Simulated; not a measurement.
# B2Ni4, PBE: a self-consistent calculation at fixed positions

Program: an electronic-structure code (development build), plane waves with its own PAW datasets. The cell matches entry 1511265 of the Crystallography Open Database, at 0.968 times its volume per atom.

## Input

Lengths are in Å, energies in eV and positions fractional. Keys for the starting density, mixing and convergence are left out.

```yaml
crystal:
  lattice:
    - [-2.4681937, 2.4681937, 2.1002642]
    - [2.4681937, -2.4681937, 2.1002642]
    - [2.4681937, 2.4681937, -2.1002642]
  atoms:
    - { symbol: B, position: [0.25, 0.25, 0.0] }
    - { symbol: B, position: [0.75, 0.75, 0.0] }
    - { symbol: Ni, position: [0.6677, 0.1677, 0.8354] }
    - { symbol: Ni, position: [0.1677, 0.3323, 0.5] }
    - { symbol: Ni, position: [0.3323, 0.8323, 0.1646] }
    - { symbol: Ni, position: [0.8323, 0.6677, 0.5] }
kpoints:
  mp_grid: { grid: [6, 6, 5], shift: [0.5, 0.5, 0.5] }
magnetization:
  spin_polarized: false
scf:
  occupations: { method: fermi_dirac, width: 0.0148 }
hamiltonian:
  pseudopotentials: { kind: paw }
  xc: pbe
basis:
  ecutwfc: 420
```

## Result

- Free energy: -23672.4046 eV per cell, -3945.4008 eV per atom (its zero depends on the PAW datasets)
- Energy extrapolated to zero smearing: -23672.4032 eV per cell
- Valence electrons: 78
- k-points at the start of the run: 54
- Spin: not polarised

Electrons near each atom are the smooth valence density's integral over a sphere (radii in Å: B 1.15, Ni 1.38). The spheres may overlap, only waves up to 11 Å⁻¹ are summed, and the values aren't ionic charges.

| Atom | Electrons |
|---|---|
| B 1 | 3.19 |
| B 2 | 3.19 |
| Ni 3 | 18.39 |
| Ni 4 | 18.39 |
| Ni 5 | 18.39 |
| Ni 6 | 18.39 |

Long-wave Fourier components of the smooth valence density, as its integral over the cell times exp(-iG·r), in electrons:

| h k l | d, Å | Re | Im |
|---|---|---|---|
| 0 0 1 | 3.491 | -10.9 | 0.00 |
| 1 -1 0 | 3.491 | -10.9 | 0.00 |
| 1 -1 1 | 2.468 | -23.2 | 0.00 |
| 1 -1 -1 | 2.468 | -23.2 | 0.00 |
| 1 1 -1 | 2.100 | 42.3 | 0.00 |
| 0 1 1 | 1.954 | 30.6 | 0.00 |
| 0 1 -2 | 1.954 | -30.6 | 0.00 |
| 1 0 1 | 1.954 | -30.6 | 0.00 |
| 1 0 -2 | 1.954 | 30.6 | 0.00 |
| 1 -2 0 | 1.954 | -30.6 | 0.00 |
| 1 -2 1 | 1.954 | 30.6 | 0.00 |
| 2 -1 0 | 1.954 | 30.6 | 0.00 |
| 2 -1 -1 | 1.954 | -30.6 | 0.00 |
| 0 2 -1 | 1.800 | -9.85 | 0.00 |

This state isn't known to be the ground state.
